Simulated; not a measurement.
# PdH3Mn, PBE: a self-consistent calculation at fixed positions

Program: an electronic-structure code (development build), plane waves with its own PAW datasets. The cell is a known structure type with other elements put in, then strained and with its atoms displaced. It was generated, and needn't be a real material.

## Input

Lengths are in Å, energies in eV and positions fractional. Keys for the starting density, mixing and convergence are left out.

```yaml
crystal:
  lattice:
    - [3.399122, 0.039148, 0.034194]
    - [0.039148, 3.367876, 0.002018]
    - [0.034194, 0.002018, 3.38545]
  atoms:
    - { symbol: Pd, position: [1.7e-05, 0.961981, 0.97044] }
    - { symbol: H, position: [0.503256, 0.996285, 0.999422] }
    - { symbol: H, position: [0.991232, 0.50899, 0.004718] }
    - { symbol: H, position: [0.01475, 0.009907, 0.506848] }
    - { symbol: Mn, position: [0.506919, 0.539975, 0.522565] }
kpoints:
  mp_grid: { grid: [5, 5, 5], shift: [0.5, 0.5, 0.5] }
magnetization:
  spin_polarized: false
scf:
  occupations: { method: fermi_dirac }
  lower_state_search: "off"
hamiltonian:
  pseudopotentials: { kind: paw }
  xc: pbe
basis:
  ecutwfc: 420
```

## Result

- Free energy: -10916.3893 eV per cell, -2183.2779 eV per atom (its zero depends on the PAW datasets)
- Energy extrapolated to zero smearing: -10916.2829 eV per cell
- Valence electrons: 36
- k-points at the start of the run: 63
- Spin: not polarised

Electrons near each atom are the smooth valence density's integral over a sphere (radii in Å: Pd 1.40, H 0.66, Mn 1.40). The spheres may overlap, only waves up to 11 Å⁻¹ are summed, and the values aren't ionic charges.

| Atom | Electrons |
|---|---|
| Pd 1 | 18.01 |
| H 2 | 0.70 |
| H 3 | 0.75 |
| H 4 | 0.72 |
| Mn 5 | 14.14 |

Long-wave Fourier components of the smooth valence density, as its integral over the cell times exp(-iG·r), in electrons:

| h k l | d, Å | Re | Im |
|---|---|---|---|
| 1 0 0 | 3.398 | 2.24 | 0.47 |
| 0 0 1 | 3.385 | 2.12 | 3.96 |
| 0 1 0 | 3.367 | 2.20 | 5.82 |
| 1 0 1 | 2.423 | 17.6 | 0.20 |
| 1 1 0 | 2.420 | 17.2 | -0.43 |
| 0 1 1 | 2.388 | 16.1 | 0.58 |
| 0 1 -1 | 2.386 | 17.6 | -0.44 |
| 1 0 -1 | 2.374 | 17.3 | -0.77 |
| 1 -1 0 | 2.365 | 17.0 | -0.43 |
| 1 1 1 | 1.983 | -1.35 | 6.30 |
| 1 1 -1 | 1.955 | -1.35 | 1.54 |
| 1 -1 1 | 1.951 | -1.43 | -0.86 |
| 1 -1 -1 | 1.926 | -1.63 | -5.42 |
| 2 0 0 | 1.699 | 12.7 | -0.59 |

This state isn't known to be the ground state.
